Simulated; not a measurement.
# C4B4Gd2, r2SCAN: a self-consistent calculation at fixed positions

Program: an electronic-structure code (development build), plane waves with its own PAW datasets. The cell is a known structure type with other elements put in, at an estimated volume. It was generated, and needn't be a real material.

## Input

Lengths are in Å, energies in eV and positions fractional. Keys for the starting density, mixing and convergence are left out.

```yaml
crystal:
  lattice:
    - [5.440072, 0.0, 0.0]
    - [0.0, 5.440072, 0.0]
    - [0.0, 0.0, 3.645813]
  atoms:
    - { symbol: C, position: [0.1626, 0.6626, 0.5] }
    - { symbol: C, position: [0.3374, 0.1626, 0.5] }
    - { symbol: C, position: [0.8374, 0.3374, 0.5] }
    - { symbol: C, position: [0.6626, 0.8374, 0.5] }
    - { symbol: B, position: [0.3622, 0.8622, 0.5] }
    - { symbol: B, position: [0.1378, 0.3622, 0.5] }
    - { symbol: B, position: [0.6378, 0.1378, 0.5] }
    - { symbol: B, position: [0.8622, 0.6378, 0.5] }
    - { symbol: Gd, position: [0.0, 0.0, 0.0] }
    - { symbol: Gd, position: [0.5, 0.5, 0.0] }
kpoints:
  mp_grid: { grid: [4, 4, 5], shift: [0.0, 0.0, 0.5] }
magnetization:
  spin_polarized: false
scf:
  occupations: { method: fermi_dirac }
  lower_state_search: standard
hamiltonian:
  pseudopotentials: { kind: paw }
  xc: r2scan
total_charge: -1
basis:
  ecutwfc: 500
```

## Result

- Free energy: -20301.7994 eV per cell, -2030.1799 eV per atom (its zero depends on the PAW datasets)
- Energy extrapolated to zero smearing: -20301.7288 eV per cell
- Valence electrons: 65
- k-points at the start of the run: 42 (the crystal's symmetry wasn't imposed)
- Spin: not polarised

Electrons near each atom are the smooth valence density's integral over a sphere (radii in Å: C 1.06, B 1.15, Gd 1.40). The spheres may overlap, only waves up to 11 Å⁻¹ are summed, and the values aren't ionic charges.

| Atom | Electrons |
|---|---|
| C 1 | 4.30 |
| C 2 | 4.30 |
| C 3 | 4.30 |
| C 4 | 4.30 |
| B 5 | 3.73 |
| B 6 | 3.72 |
| B 7 | 3.73 |
| B 8 | 3.72 |
| Gd 9 | 16.06 |
| Gd 10 | 16.06 |

Long-wave Fourier components of the smooth valence density, as its integral over the cell times exp(-iG·r), in electrons:

| h k l | d, Å | Re | Im |
|---|---|---|---|
| 1 1 0 | 3.847 | 18.9 | 0.00 |
| 1 -1 0 | 3.847 | 19.0 | 0.00 |
| 0 0 1 | 3.646 | 6.03 | 0.00 |
| 0 2 0 | 2.720 | 14.4 | 0.00 |
| 2 0 0 | 2.720 | 14.4 | 0.00 |
| 1 1 1 | 2.646 | 23.0 | 0.00 |
| 1 1 -1 | 2.646 | 23.0 | 0.00 |
| 1 -1 1 | 2.646 | 23.0 | 0.00 |
| 1 -1 -1 | 2.646 | 23.0 | 0.00 |
| 1 2 0 | 2.433 | -2.92 | 0.00 |
| 1 -2 0 | 2.433 | 2.93 | 0.00 |
| 2 1 0 | 2.433 | 2.92 | 0.00 |
| 2 -1 0 | 2.433 | -2.93 | 0.00 |
| 0 2 1 | 2.180 | 18.4 | 0.00 |

This state isn't known to be the ground state.
